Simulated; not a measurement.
# IrCs2F6, PBE: a self-consistent calculation at fixed positions

Program: an electronic-structure code (development build), plane waves with its own PAW datasets. The cell is a known structure type with other elements put in, then strained and with its atoms displaced. It was generated, and needn't be a real material.

## Input

Lengths are in Å, energies in eV and positions fractional. Keys for the starting density, mixing and convergence are left out.

```yaml
crystal:
  lattice:
    - [3.059769, 5.251543, -0.013642]
    - [-3.051064, 5.246517, -0.014541]
    - [0.000722, -0.013062, 4.871263]
  atoms:
    - { symbol: Ir, position: [0.022191, 0.994947, 0.524195] }
    - { symbol: Cs, position: [0.645759, 0.661121, 0.158493] }
    - { symbol: Cs, position: [0.337426, 0.328756, 0.826637] }
    - { symbol: F, position: [0.154374, 0.151826, 0.288113] }
    - { symbol: F, position: [0.651818, 0.173125, 0.283597] }
    - { symbol: F, position: [0.159384, 0.682863, 0.293605] }
    - { symbol: F, position: [0.320316, 0.845329, 0.708969] }
    - { symbol: F, position: [0.843399, 0.844491, 0.700867] }
    - { symbol: F, position: [0.81861, 0.313168, 0.696086] }
kpoints:
  mp_grid: { grid: [4, 4, 4], shift: [0.0, 0.0, 0.0] }
magnetization:
  spin_polarized: false
scf:
  occupations: { method: fermi_dirac }
  lower_state_search: "off"
hamiltonian:
  pseudopotentials: { kind: paw }
  xc: pbe
basis:
  ecutwfc: 420
```

## Result

- Free energy: -28128.7674 eV per cell, -3125.4186 eV per atom (its zero depends on the PAW datasets)
- Energy extrapolated to zero smearing: -28128.6364 eV per cell
- Valence electrons: 77
- k-points at the start of the run: 36
- Spin: not polarised

Electrons near each atom are the smooth valence density's integral over a sphere (radii in Å: Ir 1.40, Cs 1.40, F 0.96). The spheres may overlap, only waves up to 11 Å⁻¹ are summed, and the values aren't ionic charges.

| Atom | Electrons |
|---|---|
| Ir 1 | 16.62 |
| Cs 2 | 6.72 |
| Cs 3 | 6.72 |
| F 4 | 6.73 |
| F 5 | 6.64 |
| F 6 | 6.69 |
| F 7 | 6.79 |
| F 8 | 6.71 |
| F 9 | 6.74 |

Long-wave Fourier components of the smooth valence density, as its integral over the cell times exp(-iG·r), in electrons:

| h k l | d, Å | Re | Im |
|---|---|---|---|
| 1 0 0 | 5.285 | 13.7 | -2.29 |
| 0 1 0 | 5.277 | 16.6 | -0.20 |
| 1 1 0 | 5.249 | 18.0 | -1.02 |
| 0 0 1 | 4.871 | -17.7 | 1.82 |
| 1 0 -1 | 3.586 | -12.0 | -0.70 |
| 0 1 -1 | 3.585 | -12.1 | -2.56 |
| 1 1 -1 | 3.580 | -17.3 | -1.09 |
| 1 0 1 | 3.578 | -18.7 | 3.26 |
| 0 1 1 | 3.574 | -17.7 | 2.05 |
| 1 1 1 | 3.561 | -12.7 | 2.45 |
| 1 -1 0 | 3.055 | 5.07 | -3.85 |
| 2 1 0 | 3.039 | 4.61 | -1.53 |
| 1 2 0 | 3.034 | 5.54 | -1.67 |
| 2 0 0 | 2.643 | -7.40 | -4.25 |

This state isn't known to be the ground state.
